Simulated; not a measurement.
# YH2, a composed functional: a self-consistent calculation at fixed positions

Program: an electronic-structure code (development build), plane waves with its own PAW datasets. The cell matches entry 9009050 of the Crystallography Open Database, at 0.995 times its volume per atom.

## Input

Lengths are in Å, energies in eV and positions fractional. Keys for the starting density, mixing and convergence are left out.

```yaml
crystal:
  lattice:
    - [0.0, 2.595237, 2.595237]
    - [2.595237, 0.0, 2.595237]
    - [2.595237, 2.595237, 0.0]
  atoms:
    - { symbol: "Y", position: [0.0, 0.0, 0.0] }
    - { symbol: H, position: [0.25, 0.25, 0.25] }
    - { symbol: H, position: [0.75, 0.75, 0.75] }
kpoints:
  mp_grid: { grid: [6, 6, 6], shift: [0.0, 0.0, 0.0] }
magnetization:
  spin_polarized: false
scf:
  occupations: { method: cold, width: 0.0849 }
  lower_state_search: "off"
hamiltonian:
  pseudopotentials: { kind: paw }
  xc: { exchange: r2scan, correlation: pbesol }
basis:
  ecutwfc: 500
```

## Result

- Free energy: -3901.4763 eV per cell, -1300.4921 eV per atom (its zero depends on the PAW datasets)
- Energy extrapolated to zero smearing: -3901.4756 eV per cell
- Valence electrons: 13
- k-points at the start of the run: 16
- Spin: not polarised

Electrons near each atom are the smooth valence density's integral over a sphere (radii in Å: Y 1.40, H 0.66). The spheres may overlap, only waves up to 11 Å⁻¹ are summed, and the values aren't ionic charges.

| Atom | Electrons |
|---|---|
| Y 1 | 8.87 |
| H 2 | 0.72 |
| H 3 | 0.72 |

Long-wave Fourier components of the smooth valence density, as its integral over the cell times exp(-iG·r), in electrons:

| h k l | d, Å | Re | Im |
|---|---|---|---|
| 0 0 1 | 2.997 | 5.19 | 0.00 |
| 0 1 0 | 2.997 | 5.19 | 0.00 |
| 1 0 0 | 2.997 | 5.19 | 0.00 |
| 1 1 1 | 2.997 | 5.19 | 0.00 |
| 0 1 1 | 2.595 | 3.02 | 0.00 |
| 1 0 1 | 2.595 | 3.02 | 0.00 |
| 1 1 0 | 2.595 | 3.02 | 0.00 |
| 0 1 -1 | 1.835 | 3.26 | 0.00 |
| 1 0 -1 | 1.835 | 3.26 | 0.00 |
| 1 1 2 | 1.835 | 3.26 | 0.00 |
| 1 2 1 | 1.835 | 3.26 | 0.00 |
| 1 -1 0 | 1.835 | 3.26 | 0.00 |
| 2 1 1 | 1.835 | 3.26 | 0.00 |
| 0 1 2 | 1.565 | 1.47 | 0.00 |

This state isn't known to be the ground state.
